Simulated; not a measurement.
# Mg2Cu2Li2O8, a composed functional: a self-consistent calculation at fixed positions

Program: an electronic-structure code (development build), plane waves with its own PAW datasets. The cell is a known structure type with other elements put in, at an estimated volume. It was generated, and needn't be a real material.

## Input

Lengths are in Å, energies in eV and positions fractional. Keys for the starting density, mixing and convergence are left out.

```yaml
crystal:
  lattice:
    - [0.0, 5.845774, 0.0]
    - [5.686801, 0.0, 0.0]
    - [2.8434, 2.922887, -4.401938]
  atoms:
    - { symbol: Mg, position: [0.637, 0.387, 0.226] }
    - { symbol: Mg, position: [0.363, 0.613, 0.774] }
    - { symbol: Cu, position: [0.0, 0.0, 0.0] }
    - { symbol: Cu, position: [0.5, 0.0, 0.0] }
    - { symbol: Li, position: [0.0, 0.0, 0.5] }
    - { symbol: Li, position: [0.0, 0.5, 0.5] }
    - { symbol: O, position: [0.285, 0.275, 0.45] }
    - { symbol: O, position: [0.765, 0.275, 0.45] }
    - { symbol: O, position: [0.715, 0.725, 0.55] }
    - { symbol: O, position: [0.235, 0.725, 0.55] }
    - { symbol: O, position: [0.25, 0.23, 0.0] }
    - { symbol: O, position: [0.25, 0.77, 0.0] }
    - { symbol: O, position: [0.75, 0.23, 0.0] }
    - { symbol: O, position: [0.75, 0.77, 0.0] }
kpoints:
  mp_grid: { grid: [4, 4, 4], shift: [0.0, 0.0, 0.0] }
magnetization:
  spin_polarized: false
scf:
  occupations: { method: gaussian, width: 0.106 }
  lower_state_search: "off"
hamiltonian:
  pseudopotentials: { kind: paw }
  xc: { exchange: { slater: 0.81, rpbe: 0.19 }, correlation: pbe }
basis:
  ecutwfc: 420
```

## Result

- Free energy: -21682.8520 eV per cell, -1548.7751 eV per atom (its zero depends on the PAW datasets)
- Energy extrapolated to zero smearing: -21682.8040 eV per cell
- Valence electrons: 112
- k-points at the start of the run: 18
- Spin: not polarised

Electrons near each atom are the smooth valence density's integral over a sphere (radii in Å: Mg 1.40, Cu 1.40, Li 1.40, O 0.95). The spheres may overlap, only waves up to 11 Å⁻¹ are summed, and the values aren't ionic charges.

| Atom | Electrons |
|---|---|
| Mg 1 | 11.56 |
| Mg 2 | 11.56 |
| Cu 3 | 18.90 |
| Cu 4 | 18.90 |
| Li 5 | 3.30 |
| Li 6 | 3.30 |
| O 7 | 5.45 |
| O 8 | 5.45 |
| O 9 | 5.45 |
| O 10 | 5.45 |
| O 11 | 5.55 |
| O 12 | 5.55 |
| O 13 | 5.55 |
| O 14 | 5.55 |

Long-wave Fourier components of the smooth valence density, as its integral over the cell times exp(-iG·r), in electrons:

| h k l | d, Å | Re | Im |
|---|---|---|---|
| 1 0 0 | 4.870 | -7.64 | 0.00 |
| 1 0 1 | 4.870 | 7.64 | 0.00 |
| 0 1 0 | 4.777 | 19.9 | 0.00 |
| 0 1 1 | 4.777 | 19.9 | 0.00 |
| 0 0 1 | 4.402 | 31.3 | 0.00 |
| 1 1 0 | 2.991 | 14.5 | 0.00 |
| 1 -1 1 | 2.991 | -14.5 | 0.00 |
| 1 1 2 | 2.991 | -14.5 | 0.00 |
| 1 -1 -1 | 2.991 | 14.5 | 0.00 |
| 2 0 1 | 2.923 | 10.2 | 0.00 |
| 0 2 1 | 2.843 | 38.7 | 0.00 |
| 1 0 2 | 2.623 | 14.0 | 0.00 |
| 1 0 -1 | 2.623 | -14.0 | 0.00 |
| 0 1 2 | 2.608 | 43.1 | 0.00 |

This state isn't known to be the ground state.
